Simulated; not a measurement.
# Zn2Mn4O8, PBE: a self-consistent calculation at fixed positions

Program: an electronic-structure code (development build), plane waves with its own PAW datasets. The cell matches entry 9012842 of the Crystallography Open Database, at 0.970 times its volume per atom.

## Input

Lengths are in Å, energies in eV and positions fractional. Keys for the starting density, mixing and convergence are left out.

```yaml
crystal:
  lattice:
    - [0.0, 5.664222, 0.0]
    - [5.664222, 0.0, 0.0]
    - [2.832111, 2.832111, -4.57137]
  atoms:
    - { symbol: Zn, position: [0.0, 0.0, 0.0] }
    - { symbol: Zn, position: [0.75, 0.25, 0.5] }
    - { symbol: Mn, position: [0.875, 0.625, 0.75] }
    - { symbol: Mn, position: [0.375, 0.625, 0.25] }
    - { symbol: Mn, position: [0.375, 0.625, 0.75] }
    - { symbol: Mn, position: [0.375, 0.125, 0.25] }
    - { symbol: O, position: [0.613, 0.386, 0.228] }
    - { symbol: O, position: [0.136, 0.409, 0.728] }
    - { symbol: O, position: [0.159, 0.386, 0.228] }
    - { symbol: O, position: [0.136, 0.863, 0.728] }
    - { symbol: O, position: [0.137, 0.864, 0.272] }
    - { symbol: O, position: [0.614, 0.387, 0.772] }
    - { symbol: O, position: [0.591, 0.864, 0.272] }
    - { symbol: O, position: [0.614, 0.841, 0.772] }
kpoints:
  mp_grid: { grid: [4, 4, 4], shift: [0.0, 0.0, 0.5] }
magnetization:
  spin_polarized: false
scf:
  occupations: { method: fermi_dirac }
  lower_state_search: "off"
hamiltonian:
  pseudopotentials: { kind: paw }
  xc: pbe
basis:
  ecutwfc: 420
```

## Result

- Free energy: -26770.7019 eV per cell, -1912.1930 eV per atom (its zero depends on the PAW datasets)
- Energy extrapolated to zero smearing: -26770.2925 eV per cell
- Valence electrons: 132
- k-points at the start of the run: 11
- Spin: not polarised

Electrons near each atom are the smooth valence density's integral over a sphere (radii in Å: Zn 1.40, Mn 1.40, O 0.95). The spheres may overlap, only waves up to 11 Å⁻¹ are summed, and the values aren't ionic charges.

| Atom | Electrons |
|---|---|
| Zn 1 | 11.69 |
| Zn 2 | 11.69 |
| Mn 3 | 15.36 |
| Mn 4 | 15.36 |
| Mn 5 | 15.36 |
| Mn 6 | 15.36 |
| O 7 | 5.71 |
| O 8 | 5.71 |
| O 9 | 5.71 |
| O 10 | 5.71 |
| O 11 | 5.71 |
| O 12 | 5.71 |
| O 13 | 5.71 |
| O 14 | 5.71 |

Long-wave Fourier components of the smooth valence density, as its integral over the cell times exp(-iG·r), in electrons:

| h k l | d, Å | Re | Im |
|---|---|---|---|
| 0 1 0 | 4.815 | -11.0 | 11.0 |
| 0 1 1 | 4.815 | -11.0 | -11.0 |
| 1 0 0 | 4.815 | -11.0 | -11.0 |
| 1 0 1 | 4.815 | -11.0 | 11.0 |
| 1 1 0 | 3.013 | 17.5 | 0.00 |
| 1 1 2 | 3.013 | 17.5 | 0.00 |
| 1 -1 1 | 3.013 | 17.5 | 0.00 |
| 1 -1 -1 | 3.013 | 17.5 | 0.00 |
| 0 2 1 | 2.832 | 17.0 | 0.00 |
| 2 0 1 | 2.832 | 17.0 | 0.00 |
| 0 1 2 | 2.684 | 20.8 | -20.8 |
| 0 1 -1 | 2.684 | 20.8 | 20.8 |
| 1 0 2 | 2.684 | 20.8 | 20.8 |
| 1 0 -1 | 2.684 | 20.8 | -20.8 |

This state isn't known to be the ground state.
